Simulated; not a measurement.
# Nd4Sn2Ca9, a composed functional: a self-consistent calculation at fixed positions

Program: an electronic-structure code (development build), plane waves with its own PAW datasets. The cell is a crystal's, with a point defect. It was generated, and needn't be a real material.

## Input

Lengths are in Å, energies in eV and positions fractional. Keys for the starting density, mixing and convergence are left out.

```yaml
crystal:
  lattice:
    - [4.784005, -0.042083, 0.032363]
    - [2.47008, -8.755321, -0.04483]
    - [-0.065942, -0.067005, -9.767631]
  atoms:
    - { symbol: Nd, position: [0.800449, 0.409968, 0.755419] }
    - { symbol: Nd, position: [0.214816, 0.581328, 0.24665] }
    - { symbol: Nd, position: [0.989735, 0.009823, 0.007877] }
    - { symbol: Nd, position: [0.006898, 0.000607, 0.498054] }
    - { symbol: Sn, position: [0.416556, 0.123157, 0.750235] }
    - { symbol: Sn, position: [0.568003, 0.892044, 0.25713] }
    - { symbol: Ca, position: [0.178752, 0.627396, 0.890089] }
    - { symbol: Ca, position: [0.807907, 0.379255, 0.102179] }
    - { symbol: Ca, position: [0.180079, 0.626283, 0.604961] }
    - { symbol: Ca, position: [0.333054, 0.311617, 0.985478] }
    - { symbol: Ca, position: [0.643687, 0.694131, 0.482514] }
    - { symbol: Ca, position: [0.652934, 0.68301, 0.019429] }
    - { symbol: Ca, position: [0.349137, 0.309729, 0.512319] }
    - { symbol: Ca, position: [0.60788, 0.788105, 0.750254] }
    - { symbol: Ca, position: [0.385163, 0.213982, 0.252726] }
kpoints:
  mp_grid: { grid: [4, 2, 2], shift: [0.0, 0.0, 0.0] }
magnetization:
  spin_polarized: false
scf:
  occupations: { method: fermi_dirac }
hamiltonian:
  pseudopotentials: { kind: paw }
  xc: { exchange: r2scan, correlation: pbesol }
basis:
  ecutwfc: 500
```

## Result

- Free energy: -57918.6898 eV per cell, -3861.2460 eV per atom (its zero depends on the PAW datasets)
- Energy extrapolated to zero smearing: -57917.7933 eV per cell
- Valence electrons: 174
- k-points at the start of the run: 12
- Spin: not polarised

Electrons near each atom are the smooth valence density's integral over a sphere (radii in Å: Nd 1.40, Sn 1.40, Ca 1.40). The spheres may overlap, only waves up to 11 Å⁻¹ are summed, and the values aren't ionic charges.

| Atom | Electrons |
|---|---|
| Nd 1 | 11.65 |
| Nd 2 | 11.65 |
| Nd 3 | 11.48 |
| Nd 4 | 11.48 |
| Sn 5 | 12.41 |
| Sn 6 | 12.42 |
| Ca 7 | 8.86 |
| Ca 8 | 8.83 |
| Ca 9 | 8.86 |
| Ca 10 | 8.86 |
| Ca 11 | 8.76 |
| Ca 12 | 8.81 |
| Ca 13 | 8.63 |
| Ca 14 | 8.76 |
| Ca 15 | 8.73 |

Long-wave Fourier components of the smooth valence density, as its integral over the cell times exp(-iG·r), in electrons:

| h k l | d, Å | Re | Im |
|---|---|---|---|
| 0 0 1 | 9.766 | 7.32 | 4.75 |
| 0 1 0 | 8.733 | -6.01 | 4.46 |
| 0 1 1 | 6.556 | -3.01 | -10.7 |
| 0 1 -1 | 6.465 | -10.1 | -1.44 |
| 0 0 2 | 4.883 | -2.18 | -6.46 |
| 1 1 0 | 4.634 | -16.9 | 5.72 |
| 1 0 0 | 4.592 | -14.1 | -8.22 |
| 0 2 0 | 4.366 | -3.33 | -8.19 |
| 0 1 2 | 4.288 | -3.44 | 6.22 |
| 0 1 -2 | 4.237 | 5.25 | -3.65 |
| 1 1 -1 | 4.202 | -3.96 | -6.08 |
| 1 0 -1 | 4.183 | 6.37 | 3.05 |
| 1 1 1 | 4.171 | 8.59 | -4.54 |
| 1 0 1 | 4.129 | 0.80 | 9.23 |

This state isn't known to be the ground state.
